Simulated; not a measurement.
# YbSi2Pt2, PBE with spin-orbit coupling: a self-consistent calculation at fixed positions

Program: an electronic-structure code (development build), plane waves with its own PAW datasets. The cell is a known structure type with other elements put in, at an estimated volume. It was generated, and needn't be a real material.

## Input

Lengths are in Å, energies in eV and positions fractional. Keys for the starting density, mixing and convergence are left out.

```yaml
crystal:
  lattice:
    - [0.0, 4.0560966, 0.0]
    - [4.0560966, 0.0, 0.0]
    - [2.0280483, 2.0280483, -4.80753339]
  atoms:
    - { symbol: Yb, position: [0.0, 0.0, 0.0], spin: 1, spin_axis: [0.36228, 0.36228, -0.85878] }
    - { symbol: Si, position: [0.375, 0.375, 0.25] }
    - { symbol: Si, position: [0.625, 0.625, 0.75] }
    - { symbol: Pt, position: [0.75, 0.25, 0.5] }
    - { symbol: Pt, position: [0.25, 0.75, 0.5] }
kpoints:
  mp_grid: { grid: [5, 5, 4], shift: [0.0, 0.0, 0.0] }
magnetization:
  noncollinear: true
  spin_orbit: true
scf:
  occupations: { method: fermi_dirac, width: 0.0154 }
hamiltonian:
  pseudopotentials: { kind: paw_fr }
  xc: pbe
basis:
  ecutwfc: 420
```

## Result

- Free energy: -40201.9265 eV per cell, -8040.3853 eV per atom (its zero depends on the PAW datasets)
- Energy extrapolated to zero smearing: -40201.9240 eV per cell
- Valence electrons: 68
- k-points at the start of the run: 33
- Spin: spinor wavefunctions, with every site's spin moment under 0.01 μB

Electrons near each atom are the smooth valence density's integral over a sphere (radii in Å: Yb 1.40, Si 1.40, Pt 1.40). The spheres may overlap, only waves up to 11 Å⁻¹ are summed, and the values aren't ionic charges.

| Atom | Electrons |
|---|---|
| Yb 1 | 22.09 |
| Si 2 | 4.19 |
| Si 3 | 4.19 |
| Pt 4 | 17.47 |
| Pt 5 | 17.47 |

Long-wave Fourier components of the smooth valence density, as its integral over the cell times exp(-iG·r), in electrons:

| h k l | d, Å | Re | Im |
|---|---|---|---|
| 0 0 1 | 4.808 | -8.94 | 0.00 |
| 0 1 0 | 3.737 | 15.9 | 0.00 |
| 0 1 1 | 3.737 | 15.9 | 0.00 |
| 1 0 0 | 3.737 | 15.9 | 0.00 |
| 1 0 1 | 3.737 | 15.9 | 0.00 |
| 1 1 1 | 2.868 | -2.99 | 0.00 |
| 1 -1 0 | 2.868 | -2.99 | 0.00 |
| 0 1 2 | 2.515 | 15.3 | 0.00 |
| 0 1 -1 | 2.515 | 15.3 | 0.00 |
| 1 0 2 | 2.515 | 15.3 | 0.00 |
| 1 0 -1 | 2.515 | 15.3 | 0.00 |
| 1 1 0 | 2.463 | 31.8 | 0.00 |
| 1 1 2 | 2.463 | 31.8 | 0.00 |
| 1 -1 1 | 2.463 | 31.8 | 0.00 |

This state isn't known to be the ground state.
